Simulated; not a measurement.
# Mg3BaNi, HSE06: a self-consistent calculation at fixed positions

Program: an electronic-structure code (development build), plane waves with its own PAW datasets. The cell is a known structure type with other elements put in, at an estimated volume. It was generated, and needn't be a real material.

## Input

Lengths are in Å, energies in eV and positions fractional. Keys for the starting density, mixing and convergence are left out.

```yaml
crystal:
  lattice:
    - [4.42930752, 0.0, 0.0]
    - [0.0, 4.42930752, 0.0]
    - [0.0, 0.0, 4.42930752]
  atoms:
    - { symbol: Mg, position: [0.0, 0.5, 0.5] }
    - { symbol: Mg, position: [0.5, 0.0, 0.5] }
    - { symbol: Mg, position: [0.5, 0.5, 0.0] }
    - { symbol: Ba, position: [0.0, 0.0, 0.0] }
    - { symbol: Ni, position: [0.5, 0.5, 0.5], spin: 2.0 }
kpoints:
  mp_grid: { grid: [4, 4, 4], shift: [0, 0, 0] }
magnetization:
  spin_polarized: true
scf:
  occupations: { method: fermi_dirac, width: 0.0117 }
hamiltonian:
  pseudopotentials: { kind: paw }
  xc: hse06
basis:
  ecutwfc: 420
```

## Result

- Free energy: -17561.6038 eV per cell, -3512.3208 eV per atom (its zero depends on the PAW datasets)
- Energy extrapolated to zero smearing: -17561.6031 eV per cell
- Valence electrons: 58
- k-points at the start of the run: 10
- Spin: collinear
- Total spin moment of the cell: about -1.0 μB

Electrons near each atom are the smooth valence density's integral over a sphere (radii in Å: Mg 1.40, Ba 1.40, Ni 1.38). The spheres may overlap, only waves up to 11 Å⁻¹ are summed, and the values aren't ionic charges. The spin moments are the program's own, from other spheres that don't overlap.

| Atom | Electrons | Spin moment, μB |
|---|---|---|
| Mg 1 | 9.55 | -0.03 |
| Mg 2 | 9.55 | -0.03 |
| Mg 3 | 9.55 | -0.03 |
| Ba 4 | 7.63 | -0.14 |
| Ni 5 | 18.24 | 0.01 |

Long-wave Fourier components of the smooth valence density, as its integral over the cell times exp(-iG·r), in electrons:

| h k l | d, Å | Re | Im |
|---|---|---|---|
| 0 0 1 | 4.429 | -18.3 | 0.00 |
| 0 1 0 | 4.429 | -18.3 | 0.00 |
| 1 0 0 | 4.429 | -18.3 | 0.00 |
| 0 1 1 | 3.132 | 10.5 | 0.00 |
| 0 1 -1 | 3.132 | 10.5 | 0.00 |
| 1 0 1 | 3.132 | 10.5 | 0.00 |
| 1 0 -1 | 3.132 | 10.5 | 0.00 |
| 1 1 0 | 3.132 | 10.5 | 0.00 |
| 1 -1 0 | 3.132 | 10.5 | 0.00 |
| 1 1 1 | 2.557 | 9.61 | 0.00 |
| 1 1 -1 | 2.557 | 9.61 | 0.00 |
| 1 -1 1 | 2.557 | 9.61 | 0.00 |
| 1 -1 -1 | 2.557 | 9.61 | 0.00 |
| 0 0 2 | 2.215 | 31.0 | 0.00 |

This state isn't known to be the ground state.
